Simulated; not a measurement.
# H4PtNa2, PBE: a self-consistent calculation at fixed positions

Program: an electronic-structure code (development build), plane waves with its own PAW datasets. The cell is disordered. It was generated, and needn't be a real material.

## Input

Lengths are in Å, energies in eV and positions fractional. Keys for the starting density, mixing and convergence are left out.

```yaml
crystal:
  lattice:
    - [5.178244, -0.256242, -0.467257]
    - [-0.064247, 5.159426, -0.304418]
    - [-0.491028, -0.664052, 4.136099]
  atoms:
    - { symbol: H, position: [0.243899, 0.482116, 0.567667] }
    - { symbol: H, position: [0.498467, 0.014972, 0.218559] }
    - { symbol: H, position: [0.848706, 0.82709, 0.350688] }
    - { symbol: H, position: [0.759166, 0.052938, 0.553569] }
    - { symbol: Pt, position: [0.388146, 0.587921, 0.101342] }
    - { symbol: Na, position: [0.278937, 0.012399, 0.668289] }
    - { symbol: Na, position: [0.870452, 0.266566, 0.136211] }
kpoints:
  mp_grid: { grid: [4, 4, 5], shift: [0.0, 0.0, 0.5] }
magnetization:
  spin_polarized: false
scf:
  occupations: { method: fermi_dirac }
  lower_state_search: "off"
hamiltonian:
  pseudopotentials: { kind: paw }
  xc: pbe
basis:
  ecutwfc: 420
```

## Result

- Free energy: -15555.6461 eV per cell, -2222.2352 eV per atom (its zero depends on the PAW datasets)
- Energy extrapolated to zero smearing: -15555.6125 eV per cell
- Valence electrons: 40
- k-points at the start of the run: 42
- Spin: not polarised

Electrons near each atom are the smooth valence density's integral over a sphere (radii in Å: H 0.66, Pt 1.40, Na 1.40). The spheres may overlap, only waves up to 11 Å⁻¹ are summed, and the values aren't ionic charges.

| Atom | Electrons |
|---|---|
| H 1 | 0.52 |
| H 2 | 0.54 |
| H 3 | 0.49 |
| H 4 | 0.53 |
| Pt 5 | 16.64 |
| Na 6 | 8.29 |
| Na 7 | 8.24 |

Long-wave Fourier components of the smooth valence density, as its integral over the cell times exp(-iG·r), in electrons:

| h k l | d, Å | Re | Im |
|---|---|---|---|
| 1 0 0 | 5.078 | -7.84 | -11.1 |
| 0 1 0 | 5.023 | -4.58 | -0.19 |
| 0 0 1 | 4.026 | 10.3 | -7.97 |
| 1 -1 0 | 3.769 | -2.67 | 10.7 |
| 0 1 -1 | 3.566 | -12.2 | -11.1 |
| 1 0 -1 | 3.544 | -10.0 | -1.39 |
| 1 1 0 | 3.401 | 13.8 | -8.10 |
| 1 1 -1 | 3.092 | 9.56 | 10.1 |
| 1 0 1 | 2.870 | 2.28 | 1.20 |
| 0 1 1 | 2.840 | -11.5 | 10.7 |
| 1 -1 1 | 2.770 | 12.6 | 13.9 |
| 1 -1 -1 | 2.733 | -14.4 | 10.5 |
| 2 0 0 | 2.539 | -5.37 | 17.9 |
| 0 2 0 | 2.512 | 5.29 | -7.52 |

This state isn't known to be the ground state.
